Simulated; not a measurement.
# Sm4Au2P4O2, PBE: a self-consistent calculation at fixed positions

Program: an electronic-structure code (development build), plane waves with its own PAW datasets. The cell is a known structure type with other elements put in, at an estimated volume. It was generated, and needn't be a real material.

## Input

Lengths are in Å, energies in eV and positions fractional. Keys for the starting density, mixing and convergence are left out.

```yaml
crystal:
  lattice:
    - [0.0, 4.224848, 0.0]
    - [7.512929, -2.112424, 0.0]
    - [-1.018353, 2.112424, -7.502826]
  atoms:
    - { symbol: Sm, position: [0.13209, 0.95247, 0.68829] }
    - { symbol: Sm, position: [0.86791, 0.04753, 0.31171] }
    - { symbol: Sm, position: [0.17322, 0.61468, 0.26824] }
    - { symbol: Sm, position: [0.82678, 0.38532, 0.73176] }
    - { symbol: Au, position: [0.4117, 0.69816, 0.87476] }
    - { symbol: Au, position: [0.5883, 0.30184, 0.12524] }
    - { symbol: P, position: [0.1487, 0.2689, 0.9715] }
    - { symbol: P, position: [0.8513, 0.7311, 0.0285] }
    - { symbol: P, position: [0.5495, 0.646, 0.547] }
    - { symbol: P, position: [0.4505, 0.354, 0.453] }
    - { symbol: O, position: [0.277, 0.9241, 0.3701] }
    - { symbol: O, position: [0.723, 0.0759, 0.6299] }
kpoints:
  mp_grid: { grid: [5, 3, 3], shift: [0.0, 0.0, 0.5] }
magnetization:
  spin_polarized: false
scf:
  occupations: { method: fermi_dirac, width: 0.1246 }
  lower_state_search: "off"
hamiltonian:
  pseudopotentials: { kind: paw }
  xc: pbe
basis:
  ecutwfc: 420
```

## Result

- Free energy: -63432.0550 eV per cell, -5286.0046 eV per atom (its zero depends on the PAW datasets)
- Energy extrapolated to zero smearing: -63430.0433 eV per cell
- Valence electrons: 134
- k-points at the start of the run: 23
- Spin: not polarised

Electrons near each atom are the smooth valence density's integral over a sphere (radii in Å: Sm 1.40, Au 1.40, P 1.39, O 0.95). The spheres may overlap, only waves up to 11 Å⁻¹ are summed, and the values aren't ionic charges.

| Atom | Electrons |
|---|---|
| Sm 1 | 13.68 |
| Sm 2 | 13.68 |
| Sm 3 | 13.71 |
| Sm 4 | 13.71 |
| Au 5 | 18.05 |
| Au 6 | 18.05 |
| P 7 | 4.68 |
| P 8 | 4.68 |
| P 9 | 4.68 |
| P 10 | 4.68 |
| O 11 | 5.64 |
| O 12 | 5.64 |

Long-wave Fourier components of the smooth valence density, as its integral over the cell times exp(-iG·r), in electrons:

| h k l | d, Å | Re | Im |
|---|---|---|---|
| 0 0 1 | 7.503 | 3.11 | 0.00 |
| 0 1 0 | 7.445 | -1.33 | 0.00 |
| 0 1 -1 | 5.680 | -9.24 | 0.00 |
| 0 1 1 | 4.962 | -25.6 | 0.00 |
| 1 0 0 | 3.960 | -3.15 | 0.00 |
| 1 -1 1 | 3.960 | -3.15 | 0.00 |
| 1 0 1 | 3.887 | -14.8 | 0.00 |
| 1 -1 0 | 3.887 | -14.8 | 0.00 |
| 0 0 2 | 3.751 | -26.5 | 0.00 |
| 0 2 0 | 3.722 | -2.60 | 0.00 |
| 0 1 -2 | 3.547 | 22.2 | 0.00 |
| 0 2 -1 | 3.529 | -16.9 | 0.00 |
| 1 0 -1 | 3.213 | -12.5 | 0.00 |
| 1 -1 2 | 3.213 | -12.5 | 0.00 |

This state isn't known to be the ground state.
